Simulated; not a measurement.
# WO6Mg, LDA with spin-orbit coupling: a self-consistent calculation at fixed positions

Program: an electronic-structure code (development build), plane waves with its own PAW datasets. The cell is a known structure type with other elements put in, at an estimated volume. It was generated, and needn't be a real material.

## Input

Lengths are in Å, energies in eV and positions fractional. Keys for the starting density, mixing and convergence are left out.

```yaml
crystal:
  lattice:
    - [4.824651, 0.0, 0.0]
    - [-2.412325, 4.178275, 0.0]
    - [0.0, -2.785513, 4.151796]
  atoms:
    - { symbol: W, position: [0.0, 0.0, 0.0], spin: 1, spin_axis: [0.0, -0.55714, 0.83042] }
    - { symbol: O, position: [0.245, 0.9, 0.76] }
    - { symbol: O, position: [0.86, 0.105, 0.76] }
    - { symbol: O, position: [0.655, 0.515, 0.76] }
    - { symbol: O, position: [0.755, 0.1, 0.24] }
    - { symbol: O, position: [0.14, 0.895, 0.24] }
    - { symbol: O, position: [0.345, 0.485, 0.24] }
    - { symbol: Mg, position: [0.5, 0.0, 0.5] }
kpoints:
  mp_grid: { grid: [5, 5, 4], shift: [0.0, 0.0, 0.0] }
magnetization:
  noncollinear: true
  spin_orbit: true
scf:
  occupations: { method: fermi_dirac }
hamiltonian:
  pseudopotentials: { kind: paw_fr }
  xc: lda
total_charge: 1
basis:
  ecutwfc: 420
```

## Result

- Free energy: -15383.1270 eV per cell, -1922.8909 eV per atom (its zero depends on the PAW datasets)
- Energy extrapolated to zero smearing: -15383.0674 eV per cell
- Valence electrons: 59
- k-points at the start of the run: 51
- Spin: spinor wavefunctions
- Total spin moment of the cell: about (-1.5, -4.3, -2.0) μB

Electrons near each atom are the smooth valence density's integral over a sphere (radii in Å: W 1.40, O 0.95, Mg 1.40). The spheres may overlap, only waves up to 11 Å⁻¹ are summed, and the values aren't ionic charges. The spin moments are the program's own, under a smooth weight round each atom that overlaps its neighbours', so an atom can show some of a neighbour's spin and they needn't add up to the total.

| Atom | Electrons | Spin moment (x, y, z), μB |
|---|---|---|
| W 1 | 15.70 | -0.09, -0.24, -0.11 |
| O 2 | 5.62 | -0.24, -0.69, -0.32 |
| O 3 | 5.62 | -0.24, -0.68, -0.32 |
| O 4 | 5.62 | -0.24, -0.69, -0.31 |
| O 5 | 5.62 | -0.24, -0.69, -0.32 |
| O 6 | 5.62 | -0.24, -0.68, -0.32 |
| O 7 | 5.62 | -0.24, -0.69, -0.31 |
| Mg 8 | 11.42 | -0.08, -0.24, -0.11 |

Long-wave Fourier components of the smooth valence density, as its integral over the cell times exp(-iG·r), in electrons:

| h k l | d, Å | Re | Im |
|---|---|---|---|
| 0 0 1 | 4.152 | 3.27 | 0.00 |
| 0 1 -1 | 3.961 | 2.25 | 0.00 |
| 1 0 0 | 3.961 | 2.25 | 0.00 |
| 1 -1 0 | 3.961 | 2.25 | 0.00 |
| 0 1 0 | 3.470 | 21.5 | 0.00 |
| 1 0 -1 | 3.470 | 21.5 | 0.00 |
| 1 -1 1 | 3.470 | 21.5 | 0.00 |
| 1 0 1 | 2.497 | 7.88 | 0.00 |
| 1 -1 -1 | 2.497 | 7.88 | 0.00 |
| 0 1 -2 | 2.497 | 7.89 | 0.00 |
| 1 1 -1 | 2.412 | 2.34 | 0.00 |
| 1 -2 1 | 2.412 | 2.34 | 0.00 |
| 2 -1 0 | 2.412 | 2.34 | 0.00 |
| 0 1 1 | 2.140 | -1.72 | 0.00 |

This state isn't known to be the ground state.
